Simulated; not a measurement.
# Ca2Cu4O8, PBE +U: a self-consistent calculation at fixed positions

Program: an electronic-structure code (development build), plane waves with its own PAW datasets. The cell is a known structure type with other elements put in, then strained and with its atoms displaced. It was generated, and needn't be a real material.

## Input

Lengths are in Å, energies in eV and positions fractional. Keys for the starting density, mixing and convergence are left out.

```yaml
crystal:
  lattice:
    - [0.047599, 5.815505, 0.051806]
    - [5.941512, 0.047599, -0.094947]
    - [3.074194, 2.888099, -4.866838]
  atoms:
    - { symbol: Ca, position: [0.380439, 0.129861, 0.741345] }
    - { symbol: Ca, position: [0.622859, 0.878526, 0.25111] }
    - { symbol: Cu, position: [0.505201, 0.504817, 0.996288] }
    - { symbol: Cu, position: [0.008228, 0.48692, 0.500855] }
    - { symbol: Cu, position: [0.00624, 0.502643, 0.001328] }
    - { symbol: Cu, position: [0.004566, 0.99751, 0.500969] }
    - { symbol: O, position: [0.36651, 0.483131, 0.353455] }
    - { symbol: O, position: [0.978316, 0.288767, 0.847987] }
    - { symbol: O, position: [0.78217, 0.167523, 0.354762] }
    - { symbol: O, position: [0.672385, 0.863951, 0.850691] }
    - { symbol: O, position: [0.637959, 0.51689, 0.639998] }
    - { symbol: O, position: [0.011553, 0.725273, 0.150679] }
    - { symbol: O, position: [0.225953, 0.831143, 0.65301] }
    - { symbol: O, position: [0.327632, 0.127609, 0.147275] }
kpoints:
  mp_grid: { grid: [4, 4, 4], shift: [0.5, 0.0, 0.0] }
magnetization:
  spin_polarized: true
scf:
  occupations: { method: fermi_dirac }
hamiltonian:
  pseudopotentials: { kind: paw }
  xc: pbe
  hubbard:
    projectors: all-electron-ortho-atomic
    sites: [{ species: Cu, l: d, u_eff: 4.02 }]
basis:
  ecutwfc: 420
```

## Result

- Free energy: -34666.7657 eV per cell, -2476.1976 eV per atom (its zero depends on the PAW datasets)
- Energy extrapolated to zero smearing: -34666.7368 eV per cell
- Valence electrons: 144
- k-points at the start of the run: 32
- Spin: collinear, with every site's spin moment under 0.01 μB

Electrons near each atom are the smooth valence density's integral over a sphere (radii in Å: Ca 1.40, Cu 1.40, O 0.95). The spheres may overlap, only waves up to 11 Å⁻¹ are summed, and the values aren't ionic charges.

| Atom | Electrons |
|---|---|
| Ca 1 | 8.54 |
| Ca 2 | 8.54 |
| Cu 3 | 18.82 |
| Cu 4 | 19.21 |
| Cu 5 | 18.94 |
| Cu 6 | 19.08 |
| O 7 | 5.57 |
| O 8 | 5.56 |
| O 9 | 5.56 |
| O 10 | 5.56 |
| O 11 | 5.53 |
| O 12 | 5.53 |
| O 13 | 5.57 |
| O 14 | 5.54 |

Long-wave Fourier components of the smooth valence density, as its integral over the cell times exp(-iG·r), in electrons:

| h k l | d, Å | Re | Im |
|---|---|---|---|
| 0 1 1 | 5.138 | -22.8 | 1.62 |
| 1 0 0 | 5.026 | 23.0 | -0.96 |
| 0 1 0 | 4.991 | -23.1 | -0.31 |
| 1 0 1 | 4.945 | -22.6 | 0.78 |
| 0 0 1 | 4.843 | -0.85 | 0.52 |
| 1 1 1 | 4.189 | -0.27 | 0.94 |
| 1 -1 0 | 4.120 | -0.14 | 1.56 |
| 1 -1 -1 | 3.195 | -7.30 | -0.98 |
| 1 1 2 | 3.184 | 7.20 | 0.44 |
| 1 1 0 | 3.153 | -7.61 | -0.81 |
| 1 -1 1 | 3.084 | 7.33 | -1.15 |
| 0 2 1 | 2.969 | -10.9 | -3.94 |
| 2 0 1 | 2.907 | 10.1 | 0.24 |
| 0 1 2 | 2.876 | -26.8 | -1.67 |

This state isn't known to be the ground state.
